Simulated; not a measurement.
# P8K6, a composed functional: a self-consistent calculation at fixed positions

Program: an electronic-structure code (development build), plane waves with its own PAW datasets. The cell is a known structure type with other elements put in, at an estimated volume. It was generated, and needn't be a real material.

## Input

Lengths are in Å, energies in eV and positions fractional. Keys for the starting density, mixing and convergence are left out.

```yaml
crystal:
  lattice:
    - [-4.491345, 4.491345, 4.491345]
    - [4.491345, -4.491345, 4.491345]
    - [4.491345, 4.491345, -4.491345]
  atoms:
    - { symbol: P, position: [0.166, 0.166, 0.166] }
    - { symbol: P, position: [0.834, 0.5, 0.0] }
    - { symbol: P, position: [0.5, 0.0, 0.334] }
    - { symbol: P, position: [0.0, 0.834, 0.5] }
    - { symbol: P, position: [0.334, 0.5, 0.0] }
    - { symbol: P, position: [0.666, 0.666, 0.666] }
    - { symbol: P, position: [0.0, 0.334, 0.5] }
    - { symbol: P, position: [0.5, 0.0, 0.834] }
    - { symbol: K, position: [0.25, 0.625, 0.375] }
    - { symbol: K, position: [0.375, 0.25, 0.625] }
    - { symbol: K, position: [0.75, 0.875, 0.125] }
    - { symbol: K, position: [0.125, 0.75, 0.875] }
    - { symbol: K, position: [0.625, 0.375, 0.25] }
    - { symbol: K, position: [0.875, 0.125, 0.75] }
kpoints:
  mp_grid: { grid: [3, 3, 3], shift: [0.5, 0.5, 0.5] }
magnetization:
  spin_polarized: false
scf:
  occupations: { method: cold, width: 0.0248 }
  lower_state_search: "off"
hamiltonian:
  pseudopotentials: { kind: paw }
  xc: { exchange: b88, correlation: lyp }
basis:
  ecutwfc: 420
```

## Result

- Free energy: -15330.5445 eV per cell, -1095.0389 eV per atom (its zero depends on the PAW datasets)
- Energy extrapolated to zero smearing: -15330.5425 eV per cell
- Valence electrons: 94
- k-points at the start of the run: 4
- Spin: not polarised

Electrons near each atom are the smooth valence density's integral over a sphere (radii in Å: P 1.39, K 1.40). The spheres may overlap, only waves up to 11 Å⁻¹ are summed, and the values aren't ionic charges.

| Atom | Electrons |
|---|---|
| P 1 | 4.01 |
| P 2 | 4.01 |
| P 3 | 4.01 |
| P 4 | 4.01 |
| P 5 | 4.01 |
| P 6 | 4.01 |
| P 7 | 4.01 |
| P 8 | 4.01 |
| K 9 | 7.95 |
| K 10 | 7.95 |
| K 11 | 7.95 |
| K 12 | 7.95 |
| K 13 | 7.95 |
| K 14 | 7.95 |

Long-wave Fourier components of the smooth valence density, as its integral over the cell times exp(-iG·r), in electrons:

| h k l | d, Å | Re | Im |
|---|---|---|---|
| 0 1 1 | 3.667 | 4.29 | 12.5 |
| 0 1 -2 | 3.667 | 4.29 | 12.5 |
| 0 2 -1 | 3.667 | -4.29 | 12.5 |
| 1 0 1 | 3.667 | 4.29 | 12.5 |
| 1 0 -2 | 3.667 | -4.29 | -12.5 |
| 1 1 0 | 3.667 | 4.29 | 12.5 |
| 1 1 -2 | 3.667 | -4.29 | -12.5 |
| 1 -2 0 | 3.667 | 4.29 | 12.5 |
| 1 -2 1 | 3.667 | -4.29 | -12.5 |
| 2 0 -1 | 3.667 | 4.29 | -12.5 |
| 2 -1 0 | 3.667 | -4.29 | 12.5 |
| 2 -1 -1 | 3.667 | -4.29 | 12.5 |
| 0 0 2 | 3.176 | -6.51 | 0.00 |
| 0 2 0 | 3.176 | -6.51 | 0.00 |

This state isn't known to be the ground state.
